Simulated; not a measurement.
# Br10, PBE: a self-consistent calculation at fixed positions

Program: an electronic-structure code (development build), plane waves with its own PAW datasets. The cell is a known structure type with other elements put in, then strained and with its atoms displaced. It was generated, and needn't be a real material.

## Input

Lengths are in Å, energies in eV and positions fractional. Keys for the starting density, mixing and convergence are left out.

```yaml
crystal:
  lattice:
    - [-4.414105, 4.41449, 3.913451]
    - [4.413818, -4.414239, 3.912844]
    - [4.41396, 4.414094, -3.913168]
  atoms:
    - { symbol: Br, position: [0.986095, 0.00068, 0.978956] }
    - { symbol: Br, position: [0.719263, 0.229942, 0.48704] }
    - { symbol: Br, position: [0.210015, 0.912734, 0.268473] }
    - { symbol: Br, position: [0.677032, 0.896136, 0.247479] }
    - { symbol: Br, position: [0.625232, 0.900423, 0.710197] }
    - { symbol: Br, position: [0.670987, 0.430525, 0.797003] }
    - { symbol: Br, position: [0.534551, 0.301038, 0.200313] }
    - { symbol: Br, position: [0.100616, 0.830348, 0.736142] }
    - { symbol: Br, position: [0.078176, 0.316562, 0.777432] }
    - { symbol: Br, position: [0.044999, 0.358877, 0.245604] }
kpoints:
  mp_grid: { grid: [3, 3, 3], shift: [0.0, 0.0, 0.0] }
magnetization:
  spin_polarized: false
scf:
  occupations: { method: fermi_dirac, width: 0.0186 }
  lower_state_search: "off"
hamiltonian:
  pseudopotentials: { kind: paw }
  xc: pbe
basis:
  ecutwfc: 420
```

## Result

- Free energy: -27826.5471 eV per cell, -2782.6547 eV per atom (its zero depends on the PAW datasets)
- Energy extrapolated to zero smearing: -27826.5411 eV per cell
- Valence electrons: 70
- k-points at the start of the run: 14
- Spin: not polarised

Electrons near each atom are the smooth valence density's integral over a sphere (radii in Å: Br 1.40). The spheres may overlap, only waves up to 11 Å⁻¹ are summed, and the values aren't ionic charges.

| Atom | Electrons |
|---|---|
| Br 1 | 5.94 |
| Br 2 | 5.99 |
| Br 3 | 5.90 |
| Br 4 | 5.98 |
| Br 5 | 5.96 |
| Br 6 | 5.94 |
| Br 7 | 5.95 |
| Br 8 | 5.97 |
| Br 9 | 5.94 |
| Br 10 | 5.93 |

Long-wave Fourier components of the smooth valence density, as its integral over the cell times exp(-iG·r), in electrons:

| h k l | d, Å | Re | Im |
|---|---|---|---|
| 1 -1 0 | 6.243 | -3.06 | -0.17 |
| 0 0 1 | 6.242 | 2.02 | 0.10 |
| 1 0 0 | 5.857 | 5.94 | 7.77 |
| 1 0 -1 | 5.856 | 8.21 | -8.00 |
| 0 1 -1 | 5.856 | 4.51 | 3.79 |
| 0 1 0 | 5.856 | 9.67 | -7.89 |
| 1 -1 1 | 4.414 | 8.82 | 0.77 |
| 1 -1 -1 | 4.414 | 8.76 | -3.34 |
| 1 1 -1 | 3.913 | -1.09 | -3.06 |
| 2 -1 0 | 3.525 | -2.45 | 3.02 |
| 2 -1 -1 | 3.525 | -1.54 | -0.61 |
| 1 0 1 | 3.525 | 1.34 | 0.76 |
| 0 1 -2 | 3.525 | -0.54 | -0.71 |
| 1 -2 1 | 3.525 | -1.24 | -0.27 |

This state isn't known to be the ground state.
